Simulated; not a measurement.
# Cr2Pb4, revPBE: a self-consistent calculation at fixed positions

Program: an electronic-structure code (development build), plane waves with its own PAW datasets. The cell is strained, with displaced atoms. It was generated, and needn't be a real material.

## Input

Lengths are in Å, energies in eV and positions fractional. Keys for the starting density, mixing and convergence are left out.

```yaml
crystal:
  lattice:
    - [0.063492, 5.358888, -0.074262]
    - [6.642837, -2.60114, 0.114563]
    - [2.818395, 0.118558, -6.401184]
  atoms:
    - { symbol: Cr, position: [0.840788, 0.650784, 0.620669] }
    - { symbol: Cr, position: [0.194075, 0.391069, 0.367792] }
    - { symbol: Pb, position: [0.155307, 0.280823, 0.888315] }
    - { symbol: Pb, position: [0.860692, 0.700505, 0.135444] }
    - { symbol: Pb, position: [0.511864, 0.038943, 0.732255] }
    - { symbol: Pb, position: [0.48233, 0.941933, 0.234219] }
kpoints:
  mp_grid: { grid: [4, 3, 3], shift: [0.0, 0.5, 0.5] }
magnetization:
  spin_polarized: false
scf:
  occupations: { method: fermi_dirac, width: 0.0131 }
  lower_state_search: "off"
hamiltonian:
  pseudopotentials: { kind: paw }
  xc: revpbe
basis:
  ecutwfc: 420
```

## Result

- Free energy: -54420.3971 eV per cell, -9070.0662 eV per atom (its zero depends on the PAW datasets)
- Energy extrapolated to zero smearing: -54420.3883 eV per cell
- Valence electrons: 84
- k-points at the start of the run: 19
- Spin: not polarised

Electrons near each atom are the smooth valence density's integral over a sphere (radii in Å: Cr 1.40, Pb 1.40). The spheres may overlap, only waves up to 11 Å⁻¹ are summed, and the values aren't ionic charges.

| Atom | Electrons |
|---|---|
| Cr 1 | 12.56 |
| Cr 2 | 12.58 |
| Pb 3 | 11.87 |
| Pb 4 | 11.90 |
| Pb 5 | 11.86 |
| Pb 6 | 11.89 |

Long-wave Fourier components of the smooth valence density, as its integral over the cell times exp(-iG·r), in electrons:

| h k l | d, Å | Re | Im |
|---|---|---|---|
| 0 0 1 | 6.432 | -0.85 | -1.95 |
| 0 1 0 | 6.140 | -0.50 | 3.26 |
| 0 1 1 | 5.693 | 17.2 | 1.02 |
| 1 0 0 | 4.929 | 1.93 | -2.18 |
| 1 -1 0 | 4.890 | 0.50 | -0.40 |
| 1 0 1 | 4.311 | -3.32 | -1.09 |
| 1 -1 -1 | 4.165 | -4.66 | 0.18 |
| 0 1 -1 | 3.765 | -0.30 | -5.37 |
| 1 -1 1 | 3.668 | 10.9 | 1.12 |
| 1 0 -1 | 3.607 | 6.06 | -1.18 |
| 0 1 2 | 3.460 | 15.4 | -6.69 |
| 1 1 1 | 3.403 | 4.41 | -4.30 |
| 0 2 1 | 3.323 | 7.63 | -1.96 |
| 1 -2 -1 | 3.306 | 4.35 | 4.32 |

This state isn't known to be the ground state.
